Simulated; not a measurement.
# O4Bi2K2, r2SCAN: a self-consistent calculation at fixed positions

Program: an electronic-structure code (development build), plane waves with its own PAW datasets. The cell is a slab in vacuum. It was generated, and needn't be a real material.

## Input

Lengths are in Å, energies in eV and positions fractional. Keys for the starting density, mixing and convergence are left out.

```yaml
crystal:
  lattice:
    - [5.693097, 0.0, 0.0]
    - [-0.046376, -5.674741, 0.0]
    - [0.0, 0.0, 19.70243451]
  atoms:
    - { symbol: O, position: [0.230126, 0.8513, 0.54975666] }
    - { symbol: O, position: [0.809107, 0.42275, 0.56858123] }
    - { symbol: O, position: [0.231341, 0.575371, 0.44078174] }
    - { symbol: O, position: [0.632148, 0.023558, 0.43160389] }
    - { symbol: Bi, position: [0.182624, 0.481952, 0.5527421] }
    - { symbol: Bi, position: [0.2627, 0.980575, 0.43790252] }
    - { symbol: K, position: [0.706792, 0.947476, 0.55621689] }
    - { symbol: K, position: [0.706671, 0.505832, 0.43141877] }
kpoints:
  mp_grid: { grid: [3, 3, 1], shift: [0.0, 0.0, 0.0] }
magnetization:
  spin_polarized: false
scf:
  occupations: { method: methfessel_paxton, width: 0.2354 }
  lower_state_search: "off"
hamiltonian:
  pseudopotentials: { kind: paw }
  xc: r2scan
efield:
  axis: 3
  dipole_correction: true
basis:
  ecutwfc: 500
```

## Result

- Free energy: -30180.1489 eV per cell, -3772.5186 eV per atom (its zero depends on the PAW datasets)
- Energy extrapolated to zero smearing: -30180.1489 eV per cell
- Valence electrons: 72
- k-points at the start of the run: 5
- Spin: not polarised

Electrons near each atom are the smooth valence density's integral over a sphere (radii in Å: O 0.95, Bi 1.40, K 1.40). The spheres may overlap, only waves up to 11 Å⁻¹ are summed, and the values aren't ionic charges.

| Atom | Electrons |
|---|---|
| O 1 | 5.61 |
| O 2 | 5.51 |
| O 3 | 5.57 |
| O 4 | 5.55 |
| Bi 5 | 12.76 |
| Bi 6 | 12.68 |
| K 7 | 7.86 |
| K 8 | 7.84 |

Long-wave Fourier components of the smooth valence density, as its integral over the cell times exp(-iG·r), in electrons:

| h k l | d, Å | Re | Im |
|---|---|---|---|
| 0 0 1 | 19.702 | -66.0 | -1.74 |
| 0 0 2 | 9.851 | 49.6 | 2.65 |
| 0 0 3 | 6.567 | -26.9 | -2.26 |
| 1 0 0 | 5.693 | -0.38 | -10.4 |
| 0 1 0 | 5.675 | -1.54 | 6.31 |
| 1 0 1 | 5.469 | -1.09 | 14.6 |
| 1 0 -1 | 5.469 | 1.49 | 5.49 |
| 0 1 1 | 5.453 | 1.99 | -10.5 |
| 0 1 -1 | 5.453 | 0.79 | -1.49 |
| 1 0 2 | 4.929 | 2.48 | -17.1 |
| 1 0 -2 | 4.929 | -1.96 | -0.95 |
| 0 0 4 | 4.926 | 3.28 | 0.60 |
| 0 1 2 | 4.917 | -1.97 | 13.0 |
| 0 1 -2 | 4.917 | -0.03 | -2.79 |

This state isn't known to be the ground state.
